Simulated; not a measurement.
# O12Ni2Mo2Sr4, PBE +U: a self-consistent calculation at fixed positions

Program: an electronic-structure code (development build), plane waves with its own PAW datasets. The cell matches entry 4031530 of the Crystallography Open Database, at 1.001 times its volume per atom.

## Input

Lengths are in Å, energies in eV and positions fractional. Keys for the starting density, mixing and convergence are left out.

```yaml
crystal:
  lattice:
    - [-2.77550556, 2.77550556, 3.94891613]
    - [5.55101112, -5.55101112, 7.89783225]
    - [2.77550556, 2.77550556, -3.94891613]
  atoms:
    - { symbol: O, position: [0.2426, 0.1213, 0.0], spin: 0.0 }
    - { symbol: O, position: [0.2426, 0.6213, 0.0], spin: 0.0 }
    - { symbol: O, position: [0.7574, 0.3787, 0.0], spin: 0.0 }
    - { symbol: O, position: [0.7574, 0.8787, 0.0], spin: 0.0 }
    - { symbol: Ni, position: [0.5, 0.25, 0.0], spin: 2.0 }
    - { symbol: Ni, position: [0.5, 0.75, 0.0], spin: -2.0 }
    - { symbol: Mo, position: [0.0, 0.0, 0.0], spin: 2.0 }
    - { symbol: Mo, position: [0.0, 0.5, 0.0], spin: -2.0 }
    - { symbol: Sr, position: [0.75, 0.125, 0.5], spin: 0.0 }
    - { symbol: Sr, position: [0.75, 0.625, 0.5], spin: 0.0 }
    - { symbol: Sr, position: [0.25, 0.375, 0.5], spin: 0.0 }
    - { symbol: Sr, position: [0.25, 0.875, 0.5], spin: 0.0 }
    - { symbol: O, position: [0.2187, 0.13445, 0.4876], spin: 0.0 }
    - { symbol: O, position: [0.2187, 0.63445, 0.4876], spin: 0.0 }
    - { symbol: O, position: [0.2689, 0.39065, 0.0502], spin: 0.0 }
    - { symbol: O, position: [0.2689, 0.89065, 0.0502], spin: 0.0 }
    - { symbol: O, position: [0.7813, 0.36555, 0.5124], spin: 0.0 }
    - { symbol: O, position: [0.7813, 0.86555, 0.5124], spin: 0.0 }
    - { symbol: O, position: [0.7311, 0.10935, 0.9498], spin: 0.0 }
    - { symbol: O, position: [0.7311, 0.60935, 0.9498], spin: 0.0 }
kpoints:
  mp_grid: { grid: [4, 2, 5], shift: [0.0, 0.0, 0.0] }
magnetization:
  spin_polarized: true
scf:
  occupations: { method: fermi_dirac }
hamiltonian:
  pseudopotentials: { kind: paw }
  xc: pbe
  hubbard:
    projectors: all-electron-ortho-atomic
    sites:
      - { species: Mo, l: d, u: 4.02, j: 0.96 }
      - { species: Ni, l: d, u: 3.28, j: 0.87 }
basis:
  ecutwfc: 420
```

## Result

- Free energy: -42584.1702 eV per cell, -2129.2085 eV per atom (its zero depends on the PAW datasets)
- Energy extrapolated to zero smearing: -42584.1701 eV per cell
- Valence electrons: 176
- k-points at the start of the run: 22
- Spin: collinear
- Total spin moment of the cell: about 0.0 μB

Electrons near each atom are the smooth valence density's integral over a sphere (radii in Å: O 0.95, Ni 1.38, Mo 1.40, Sr 1.40). The spheres may overlap, only waves up to 11 Å⁻¹ are summed, and the values aren't ionic charges. The spin moments are the program's own, from other spheres that don't overlap.

| Atom | Electrons | Spin moment, μB |
|---|---|---|
| O 1 | 5.74 | 0.03 |
| O 2 | 5.74 | -0.03 |
| O 3 | 5.74 | 0.03 |
| O 4 | 5.74 | -0.03 |
| Ni 5 | 17.86 | 1.62 |
| Ni 6 | 17.86 | -1.62 |
| Mo 7 | 13.75 | 0.00 |
| Mo 8 | 13.75 | 0.00 |
| Sr 9 | 8.04 | 0.00 |
| Sr 10 | 8.04 | 0.00 |
| Sr 11 | 8.04 | 0.00 |
| Sr 12 | 8.04 | 0.00 |
| O 13 | 5.74 | 0.03 |
| O 14 | 5.74 | -0.03 |
| O 15 | 5.74 | 0.04 |
| O 16 | 5.74 | -0.04 |
| O 17 | 5.74 | 0.03 |
| O 18 | 5.74 | -0.03 |
| O 19 | 5.74 | 0.04 |
| O 20 | 5.74 | -0.04 |

Long-wave Fourier components of the smooth valence density, as its integral over the cell times exp(-iG·r), in electrons:

| h k l | d, Å | Re | Im |
|---|---|---|---|
| 1 0 -1 | 4.542 | -8.00 | 0.00 |
| 0 2 -1 | 4.542 | -8.00 | 0.00 |
| 1 0 0 | 4.542 | -8.00 | 0.00 |
| 0 2 0 | 4.542 | -8.00 | 0.00 |
| 1 2 -1 | 3.949 | 45.0 | 0.00 |
| 0 0 1 | 3.925 | 43.8 | 0.00 |
| 1 -2 0 | 3.925 | 43.8 | 0.00 |
| 1 2 -2 | 2.784 | 38.7 | 0.00 |
| 2 0 -1 | 2.784 | 38.7 | 0.00 |
| 0 4 -1 | 2.784 | 38.7 | 0.00 |
| 1 2 0 | 2.784 | 38.7 | 0.00 |
| 1 -2 1 | 2.776 | 41.1 | 0.00 |
| 1 -2 -1 | 2.776 | 41.1 | 0.00 |
| 2 2 -2 | 2.379 | -13.4 | 0.00 |

This state isn't known to be the ground state.
